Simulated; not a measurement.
# HoS2Rb, r2SCAN +U: a self-consistent calculation at fixed positions

Program: an electronic-structure code (development build), plane waves with its own PAW datasets. The cell is strained, with displaced atoms. It was generated, and needn't be a real material.

## Input

Lengths are in Å, energies in eV and positions fractional. Keys for the starting density, mixing and convergence are left out.

```yaml
crystal:
  lattice:
    - [2.112542, 3.592775, -0.0144]
    - [-2.052832, 3.558301, -0.03004]
    - [0.009598, -2.432087, 7.853759]
  atoms:
    - { symbol: Ho, position: [0.528081, 0.505235, 0.496453] }
    - { symbol: S, position: [0.164847, 0.213467, 0.691568] }
    - { symbol: S, position: [0.775843, 0.845573, 0.317634] }
    - { symbol: Rb, position: [0.949834, 0.982553, 0.043946] }
kpoints:
  mp_grid: { grid: [5, 5, 3], shift: [0.5, 0.0, 0.5] }
magnetization:
  spin_polarized: false
scf:
  occupations: { method: gaussian, width: 0.0365 }
hamiltonian:
  pseudopotentials: { kind: paw }
  xc: r2scan
  hubbard:
    projectors: all-electron-ortho-atomic
    sites: [{ species: Ho, l: f, u_eff: 4.84 }]
basis:
  ecutwfc: 500
```

## Result

- Free energy: -16423.5958 eV per cell, -4105.8990 eV per atom (its zero depends on the PAW datasets)
- Energy extrapolated to zero smearing: -16423.5958 eV per cell
- Valence electrons: 42
- k-points at the start of the run: 38
- Spin: not polarised

Electrons near each atom are the smooth valence density's integral over a sphere (radii in Å: Ho 1.40, S 1.32, Rb 1.40). The spheres may overlap, only waves up to 11 Å⁻¹ are summed, and the values aren't ionic charges.

| Atom | Electrons |
|---|---|
| Ho 1 | 18.75 |
| S 2 | 5.34 |
| S 3 | 5.46 |
| Rb 4 | 7.50 |

Eigenvalues of the Hubbard occupation matrices (for one spin):

- Ho 1 4f: 0.02 0.09 1.00 1.00 1.00 1.00 1.00

Long-wave Fourier components of the smooth valence density, as the integral over the cell of the density times exp(-iG·r), in electrons:

| h k l | d, Å | Re | Im |
|---|---|---|---|
| 0 0 1 | 7.838 | -16.0 | -2.36 |
| 0 0 2 | 3.919 | 14.7 | -1.85 |
| 1 0 0 | 3.583 | -7.43 | 4.69 |
| 1 1 -1 | 3.541 | -13.1 | 6.55 |
| 0 1 0 | 3.526 | -6.99 | 0.53 |
| 1 0 -1 | 3.464 | 11.9 | -1.62 |
| 0 1 -1 | 3.431 | 12.5 | 2.11 |
| 1 1 0 | 3.409 | 13.9 | -1.03 |
| 1 0 1 | 3.086 | 22.0 | -1.26 |
| 1 1 -2 | 3.072 | 21.3 | 0.42 |
| 0 1 1 | 3.036 | 21.4 | -1.66 |
| 1 0 -2 | 2.871 | -8.09 | 6.38 |
| 0 1 -2 | 2.863 | -8.07 | 3.13 |
| 1 1 1 | 2.829 | -4.47 | 2.90 |

This state isn't known to be the ground state. Spin polarisation was switched off, and a magnetic state may lie much lower.
